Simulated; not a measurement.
# HgCd4As3, HSE06: a self-consistent calculation at fixed positions

Program: an electronic-structure code (development build), plane waves with its own PAW datasets. The cell is a known structure type with other elements put in, at an estimated volume. It was generated, and needn't be a real material.

## Input

Lengths are in Å, energies in eV and positions fractional. Keys for the starting density, mixing and convergence are left out.

```yaml
crystal:
  lattice:
    - [4.325285, 0.0, 0.0]
    - [0.0, 4.325285, 0.0]
    - [0.0, 0.0, 10.370493]
  atoms:
    - { symbol: Hg, position: [0.0, 0.0, 0.5] }
    - { symbol: Cd, position: [0.0, 0.5, 0.16323] }
    - { symbol: Cd, position: [0.5, 0.0, 0.16323] }
    - { symbol: Cd, position: [0.0, 0.5, 0.83677] }
    - { symbol: Cd, position: [0.5, 0.0, 0.83677] }
    - { symbol: As, position: [0.5, 0.5, 0.3015] }
    - { symbol: As, position: [0.5, 0.5, 0.6985] }
    - { symbol: As, position: [0.0, 0.0, 0.0] }
kpoints:
  mp_grid: { grid: [3, 3, 1], shift: [0, 0, 0] }
magnetization:
  spin_polarized: false
scf:
  occupations: { method: fermi_dirac, width: 0.0949 }
hamiltonian:
  pseudopotentials: { kind: paw }
  xc: hse06
basis:
  ecutwfc: 420
```

## Result

The hybrid ran on the mesh above. Its free energy and density were then corrected to a 4×4×2 mesh, by adding the change that a PBE run showed between the two meshes.

- Free energy: -61420.0681 eV per cell, -7677.5085 eV per atom (its zero depends on the PAW datasets)
- Valence electrons: 145
- k-points at the start of the run: 3
- Spin: not polarised

Electrons near each atom are the smooth valence density's integral over a sphere (radii in Å: Hg 1.40, Cd 1.40, As 1.40). The spheres may overlap, only waves up to 11 Å⁻¹ are summed, and the values aren't ionic charges.

| Atom | Electrons |
|---|---|
| Hg 1 | 18.49 |
| Cd 2 | 18.88 |
| Cd 3 | 18.88 |
| Cd 4 | 18.88 |
| Cd 5 | 18.88 |
| As 6 | 14.07 |
| As 7 | 14.07 |
| As 8 | 14.23 |

Long-wave Fourier components of the smooth valence density, as its integral over the cell times exp(-iG·r), in electrons:

| h k l | d, Å | Re | Im |
|---|---|---|---|
| 0 0 1 | 10.370 | 25.9 | 0.00 |
| 0 0 2 | 5.185 | -22.6 | 0.00 |
| 0 1 0 | 4.325 | 3.52 | 0.00 |
| 1 0 0 | 4.325 | 3.52 | 0.00 |
| 0 1 1 | 3.992 | 4.07 | 0.00 |
| 0 1 -1 | 3.992 | 4.07 | 0.00 |
| 1 0 1 | 3.992 | 4.07 | 0.00 |
| 1 0 -1 | 3.992 | 4.07 | 0.00 |
| 0 0 3 | 3.457 | -43.5 | 0.00 |
| 0 1 2 | 3.321 | 41.5 | 0.00 |
| 0 1 -2 | 3.321 | 41.5 | 0.00 |
| 1 0 2 | 3.321 | 41.5 | 0.00 |
| 1 0 -2 | 3.321 | 41.5 | 0.00 |
| 1 1 0 | 3.058 | -11.1 | 0.00 |

This state isn't known to be the ground state.
